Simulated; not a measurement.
# N2La2Br2, a composed functional: a self-consistent calculation at fixed positions

Program: an electronic-structure code (development build), plane waves with its own PAW datasets. The cell is a known structure type with other elements put in, then strained and with its atoms displaced. It was generated, and needn't be a real material.

## Input

Lengths are in Å, energies in eV and positions fractional. Keys for the starting density, mixing and convergence are left out.

```yaml
crystal:
  lattice:
    - [4.088533, -0.003176, 0.008066]
    - [-0.003176, 4.108368, -0.000989]
    - [0.016259, -0.001994, 8.250337]
  atoms:
    - { symbol: "N", position: [0.984509, 0.996679, 0.99618] }
    - { symbol: "N", position: [0.507603, 0.507942, 0.998009] }
    - { symbol: La, position: [0.994307, 0.482985, 0.14531] }
    - { symbol: La, position: [0.5095, 0.999351, 0.855603] }
    - { symbol: Br, position: [0.982514, 0.494451, 0.647369] }
    - { symbol: Br, position: [0.498203, 0.013679, 0.352639] }
kpoints:
  mp_grid: { grid: [5, 5, 2], shift: [0.0, 0.0, 0.5] }
magnetization:
  spin_polarized: false
scf:
  occupations: { method: fermi_dirac }
  lower_state_search: "off"
hamiltonian:
  pseudopotentials: { kind: paw }
  xc: { exchange: slater, correlation: none }
basis:
  ecutwfc: 420
```

## Result

- Free energy: -17795.6286 eV per cell, -2965.9381 eV per atom (its zero depends on the PAW datasets)
- Energy extrapolated to zero smearing: -17795.5583 eV per cell
- Valence electrons: 46
- k-points at the start of the run: 25
- Spin: not polarised

Electrons near each atom are the smooth valence density's integral over a sphere (radii in Å: N 1.02, La 1.40, Br 1.40). The spheres may overlap, only waves up to 11 Å⁻¹ are summed, and the values aren't ionic charges.

| Atom | Electrons |
|---|---|
| N 1 | 4.71 |
| N 2 | 4.70 |
| La 3 | 8.33 |
| La 4 | 8.38 |
| Br 5 | 5.97 |
| Br 6 | 5.98 |

Long-wave Fourier components of the smooth valence density, as its integral over the cell times exp(-iG·r), in electrons:

| h k l | d, Å | Re | Im |
|---|---|---|---|
| 0 0 1 | 8.250 | 13.6 | 0.15 |
| 0 0 2 | 4.125 | 2.97 | 0.33 |
| 0 1 0 | 4.108 | 0.03 | -0.87 |
| 1 0 0 | 4.088 | -0.04 | 1.62 |
| 0 1 -1 | 3.678 | 0.70 | -2.06 |
| 0 1 1 | 3.677 | -0.58 | 2.49 |
| 1 0 1 | 3.669 | -0.52 | -1.53 |
| 1 0 -1 | 3.658 | 0.47 | 2.85 |
| 0 1 -2 | 2.912 | 0.32 | -12.2 |
| 0 1 2 | 2.910 | -0.25 | 13.0 |
| 1 0 2 | 2.910 | 0.16 | -12.1 |
| 1 -1 0 | 2.900 | -6.15 | 0.32 |
| 1 0 -2 | 2.898 | -0.25 | 12.7 |
| 1 1 0 | 2.896 | -6.10 | -0.44 |

This state isn't known to be the ground state.
